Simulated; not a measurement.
# Rb2Co2Cd2Se6, r2SCAN: a self-consistent calculation at fixed positions

Program: an electronic-structure code (development build), plane waves with its own PAW datasets. The cell is a known structure type with other elements put in, at an estimated volume. It was generated, and needn't be a real material.

## Input

Lengths are in Å, energies in eV and positions fractional. Keys for the starting density, mixing and convergence are left out.

```yaml
crystal:
  lattice:
    - [4.132166, 0.0, 0.0]
    - [2.066083, -7.710887, 0.0]
    - [0.0, 0.0, -10.786078]
  atoms:
    - { symbol: Rb, position: [0.74239, 0.51522, 0.75] }
    - { symbol: Rb, position: [0.25761, 0.48478, 0.25] }
    - { symbol: Co, position: [0.0, 0.0, 0.0] }
    - { symbol: Co, position: [0.0, 0.0, 0.5] }
    - { symbol: Cd, position: [0.45766, 0.08468, 0.75] }
    - { symbol: Cd, position: [0.54234, 0.91532, 0.25] }
    - { symbol: Se, position: [0.37962, 0.24076, 0.95493] }
    - { symbol: Se, position: [0.62038, 0.75924, 0.45493] }
    - { symbol: Se, position: [0.62038, 0.75924, 0.04507] }
    - { symbol: Se, position: [0.37962, 0.24076, 0.54507] }
    - { symbol: Se, position: [0.05921, 0.88158, 0.75] }
    - { symbol: Se, position: [0.94079, 0.11842, 0.25] }
kpoints:
  mp_grid: { grid: [5, 3, 2], shift: [0.5, 0.5, 0.5] }
magnetization:
  spin_polarized: false
scf:
  occupations: { method: fermi_dirac }
  lower_state_search: "off"
hamiltonian:
  pseudopotentials: { kind: paw }
  xc: r2scan
basis:
  ecutwfc: 500
```

## Result

- Free energy: -66228.4514 eV per cell, -5519.0376 eV per atom (its zero depends on the PAW datasets)
- Energy extrapolated to zero smearing: -66228.4138 eV per cell
- Valence electrons: 188
- k-points at the start of the run: 8
- Spin: not polarised

Electrons near each atom are the smooth valence density's integral over a sphere (radii in Å: Rb 1.40, Co 1.39, Cd 1.40, Se 1.40). The spheres may overlap, only waves up to 11 Å⁻¹ are summed, and the values aren't ionic charges.

| Atom | Electrons |
|---|---|
| Rb 1 | 7.44 |
| Rb 2 | 7.44 |
| Co 3 | 15.87 |
| Co 4 | 15.87 |
| Cd 5 | 18.89 |
| Cd 6 | 18.89 |
| Se 7 | 14.94 |
| Se 8 | 14.94 |
| Se 9 | 14.94 |
| Se 10 | 14.94 |
| Se 11 | 15.01 |
| Se 12 | 15.01 |

Long-wave Fourier components of the smooth valence density, as its integral over the cell times exp(-iG·r), in electrons:

| h k l | d, Å | Re | Im |
|---|---|---|---|
| 0 1 0 | 7.711 | 74.4 | 0.00 |
| 0 1 1 | 6.273 | 13.4 | 0.00 |
| 0 1 -1 | 6.273 | -13.4 | 0.00 |
| 0 0 2 | 5.393 | 1.73 | 0.00 |
| 0 1 2 | 4.419 | -4.18 | 0.00 |
| 0 1 -2 | 4.419 | -4.18 | 0.00 |
| 1 0 0 | 3.991 | -16.1 | 0.00 |
| 1 1 0 | 3.991 | -16.1 | 0.00 |
| 0 2 0 | 3.855 | 5.48 | 0.00 |
| 1 0 1 | 3.743 | 15.9 | 0.00 |
| 1 0 -1 | 3.743 | -15.9 | 0.00 |
| 1 1 1 | 3.743 | -15.9 | 0.00 |
| 1 1 -1 | 3.743 | 15.9 | 0.00 |
| 0 2 1 | 3.631 | 5.55 | 0.00 |

This state isn't known to be the ground state.
